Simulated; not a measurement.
# Ni2B8Os6, PBE: a self-consistent calculation at fixed positions

Program: an electronic-structure code (development build), plane waves with its own PAW datasets. The cell is a known structure type with other elements put in, at an estimated volume. It was generated, and needn't be a real material.

## Input

Lengths are in Å, energies in eV and positions fractional. Keys for the starting density, mixing and convergence are left out.

```yaml
crystal:
  lattice:
    - [2.871053, 0.0, 0.0]
    - [1.435526, -5.844516, 0.0]
    - [0.0, 0.0, -9.618144]
  atoms:
    - { symbol: Ni, position: [0.5, 0.0, 0.0] }
    - { symbol: Ni, position: [0.5, 0.0, 0.5] }
    - { symbol: B, position: [0.156, 0.688, 0.891] }
    - { symbol: B, position: [0.844, 0.312, 0.391] }
    - { symbol: B, position: [0.844, 0.312, 0.109] }
    - { symbol: B, position: [0.156, 0.688, 0.609] }
    - { symbol: B, position: [0.377, 0.246, 0.75] }
    - { symbol: B, position: [0.623, 0.754, 0.25] }
    - { symbol: Os, position: [0.0149, 0.9702, 0.75] }
    - { symbol: Os, position: [0.9851, 0.0298, 0.25] }
    - { symbol: B, position: [0.655, 0.69, 0.75] }
    - { symbol: B, position: [0.345, 0.31, 0.25] }
    - { symbol: Os, position: [0.2002, 0.5996, 0.3927] }
    - { symbol: Os, position: [0.7998, 0.4004, 0.8927] }
    - { symbol: Os, position: [0.7998, 0.4004, 0.6073] }
    - { symbol: Os, position: [0.2002, 0.5996, 0.1073] }
kpoints:
  mp_grid: { grid: [6, 3, 2], shift: [0.5, 0.0, 0.0] }
magnetization:
  spin_polarized: false
scf:
  occupations: { method: fermi_dirac }
  lower_state_search: "off"
hamiltonian:
  pseudopotentials: { kind: paw }
  xc: pbe
basis:
  ecutwfc: 420
```

## Result

- Free energy: -81234.5024 eV per cell, -5077.1564 eV per atom (its zero depends on the PAW datasets)
- Energy extrapolated to zero smearing: -81234.3779 eV per cell
- Valence electrons: 156
- k-points at the start of the run: 18
- Spin: not polarised

Electrons near each atom are the smooth valence density's integral over a sphere (radii in Å: Ni 1.38, B 1.15, Os 1.40). The spheres may overlap, only waves up to 11 Å⁻¹ are summed, and the values aren't ionic charges.

| Atom | Electrons |
|---|---|
| Ni 1 | 17.48 |
| Ni 2 | 17.48 |
| B 3 | 3.26 |
| B 4 | 3.26 |
| B 5 | 3.26 |
| B 6 | 3.26 |
| B 7 | 3.46 |
| B 8 | 3.46 |
| Os 9 | 15.42 |
| Os 10 | 15.42 |
| B 11 | 3.42 |
| B 12 | 3.42 |
| Os 13 | 15.43 |
| Os 14 | 15.43 |
| Os 15 | 15.43 |
| Os 16 | 15.43 |

Long-wave Fourier components of the smooth valence density, as its integral over the cell times exp(-iG·r), in electrons:

| h k l | d, Å | Re | Im |
|---|---|---|---|
| 0 1 0 | 5.845 | 10.4 | 0.00 |
| 0 1 1 | 4.995 | 9.03 | 0.00 |
| 0 1 -1 | 4.995 | -9.03 | 0.00 |
| 0 0 2 | 4.809 | 10.8 | 0.00 |
| 0 1 2 | 3.713 | 1.25 | 0.00 |
| 0 1 -2 | 3.713 | 1.25 | 0.00 |
| 0 2 0 | 2.922 | 46.2 | 0.00 |
| 0 1 3 | 2.811 | 16.7 | 0.00 |
| 0 1 -3 | 2.811 | -16.7 | 0.00 |
| 0 2 1 | 2.796 | -22.2 | 0.00 |
| 0 2 -1 | 2.796 | 22.2 | 0.00 |
| 1 1 0 | 2.788 | 0.31 | 0.00 |
| 1 0 0 | 2.788 | 0.31 | 0.00 |
| 1 1 1 | 2.678 | 15.4 | 0.00 |

This state isn't known to be the ground state.
